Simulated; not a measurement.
# CoCr2, a composed functional: a self-consistent calculation at fixed positions

Program: an electronic-structure code (development build), plane waves with its own PAW datasets. The cell is a known structure type with other elements put in, at an estimated volume. It was generated, and needn't be a real material.

## Input

Lengths are in Å, energies in eV and positions fractional. Keys for the starting density, mixing and convergence are left out.

```yaml
crystal:
  lattice:
    - [0.0, 2.754529, 2.754529]
    - [2.754529, 0.0, 2.754529]
    - [2.754529, 2.754529, 0.0]
  atoms:
    - { symbol: Co, position: [0.0, 0.0, 0.0] }
    - { symbol: Cr, position: [0.25, 0.25, 0.25] }
    - { symbol: Cr, position: [0.75, 0.75, 0.75] }
kpoints:
  mp_grid: { grid: [3, 3, 3], shift: [0, 0, 0] }
magnetization:
  spin_polarized: false
scf:
  occupations: { method: fermi_dirac }
hamiltonian:
  pseudopotentials: { kind: paw }
  xc: { preset: r2scan0, exx: 0.161 }
basis:
  ecutwfc: 500
```

## Result

The hybrid ran on the mesh above. Its free energy and density were then corrected to a 6×6×6 mesh, by adding the change that an r2SCAN run showed between the two meshes.

- Free energy: -11886.5848 eV per cell, -3962.1949 eV per atom (its zero depends on the PAW datasets)
- Valence electrons: 45
- k-points at the start of the run: 4
- Spin: not polarised

Electrons near each atom are the smooth valence density's integral over a sphere (radii in Å: Co 1.39, Cr 1.40). The spheres may overlap, only waves up to 11 Å⁻¹ are summed, and the values aren't ionic charges.

| Atom | Electrons |
|---|---|
| Co 1 | 17.40 |
| Cr 2 | 13.46 |
| Cr 3 | 13.46 |

Long-wave Fourier components of the smooth valence density, as its integral over the cell times exp(-iG·r), in electrons:

| h k l | d, Å | Re | Im |
|---|---|---|---|
| 0 0 1 | 3.181 | 13.0 | 0.00 |
| 0 1 0 | 3.181 | 13.0 | 0.00 |
| 1 0 0 | 3.181 | 13.0 | 0.00 |
| 1 1 1 | 3.181 | 13.0 | 0.00 |
| 0 1 1 | 2.755 | -5.46 | 0.00 |
| 1 0 1 | 2.755 | -5.46 | 0.00 |
| 1 1 0 | 2.755 | -5.46 | 0.00 |
| 0 1 -1 | 1.948 | 21.9 | 0.00 |
| 1 0 -1 | 1.948 | 21.9 | 0.00 |
| 1 1 2 | 1.948 | 21.9 | 0.00 |
| 1 2 1 | 1.948 | 21.9 | 0.00 |
| 1 -1 0 | 1.948 | 21.9 | 0.00 |
| 2 1 1 | 1.948 | 21.9 | 0.00 |
| 0 1 2 | 1.661 | 7.79 | 0.00 |

A later search on this cell and these settings reached a state 16 meV per atom lower, so the state above isn't the ground state.
